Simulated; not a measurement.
# ErO4H4, PBE: a self-consistent calculation at fixed positions

Program: an electronic-structure code (development build), plane waves with its own PAW datasets. The system is an isolated atom, molecule or cluster in a periodic box.

## Input

Lengths are in Å, energies in eV and positions fractional. Keys for the starting density, mixing and convergence are left out.

```yaml
crystal:
  lattice:
    - [12.677934, 0.0, 0.0]
    - [0.0, 13.286013, 0.0]
    - [0.0, 0.0, 12.040861]
  atoms:
    - { symbol: Er, position: [0.467047865, 0.492526122, 0.573067926] }
    - { symbol: O, position: [0.626257693, 0.428561637, 0.630744117] }
    - { symbol: H, position: [0.6783555, 0.417790526, 0.573774084] }
    - { symbol: O, position: [0.423341913, 0.650640684, 0.661337518] }
    - { symbol: H, position: [0.47295936, 0.693076641, 0.645349429] }
    - { symbol: O, position: [0.3216445, 0.378709156, 0.611878276] }
    - { symbol: H, position: [0.329682017, 0.306923359, 0.580138908] }
    - { symbol: O, position: [0.459816383, 0.521317432, 0.373856707] }
    - { symbol: H, position: [0.537526119, 0.500659347, 0.338662482] }
kpoints:
  mp_grid: { grid: [1, 1, 1], shift: [0.0, 0.0, 0.0] }
magnetization:
  spin_polarized: false
scf:
  occupations: { method: fermi_dirac, width: 0.0282 }
  lower_state_search: "off"
hamiltonian:
  pseudopotentials: { kind: paw }
  xc: pbe
basis:
  ecutwfc: 420
```

## Result

- Free energy: -14416.6013 eV per cell, -1601.8446 eV per atom (its zero depends on the PAW datasets)
- Energy extrapolated to zero smearing: -14416.5303 eV per cell
- Valence electrons: 50
- k-points at the start of the run: 1
- Spin: not polarised

Electrons near each atom are the smooth valence density's integral over a sphere (radii in Å: Er 1.40, O 0.95, H 0.66). The spheres may overlap, only waves up to 11 Å⁻¹ are summed, and the values aren't ionic charges.

| Atom | Electrons |
|---|---|
| Er 1 | 19.75 |
| O 2 | 5.72 |
| H 3 | 1.06 |
| O 4 | 5.78 |
| H 5 | 1.36 |
| O 6 | 5.61 |
| H 7 | 0.90 |
| O 8 | 5.54 |
| H 9 | 0.77 |

Long-wave Fourier components of the smooth valence density, as its integral over the cell times exp(-iG·r), in electrons:

| h k l | d, Å | Re | Im |
|---|---|---|---|
| 0 1 0 | 13.286 | -42.8 | -2.46 |
| 1 0 0 | 12.678 | -41.2 | -9.85 |
| 0 0 1 | 12.041 | -37.4 | 19.3 |
| 1 1 0 | 9.172 | 36.3 | 6.13 |
| 1 -1 0 | 9.172 | 35.7 | 7.69 |
| 0 1 1 | 8.922 | 34.1 | -11.3 |
| 0 1 -1 | 8.922 | 31.2 | 17.7 |
| 1 0 1 | 8.731 | 34.7 | -6.75 |
| 1 0 -1 | 8.731 | 27.3 | 21.7 |
| 1 1 1 | 7.296 | -28.5 | 5.31 |
| 1 1 -1 | 7.296 | -25.9 | -17.5 |
| 1 -1 1 | 7.296 | -30.6 | 5.28 |
| 1 -1 -1 | 7.296 | -26.1 | -15.0 |
| 0 2 0 | 6.643 | 27.0 | 5.80 |

This state isn't known to be the ground state.
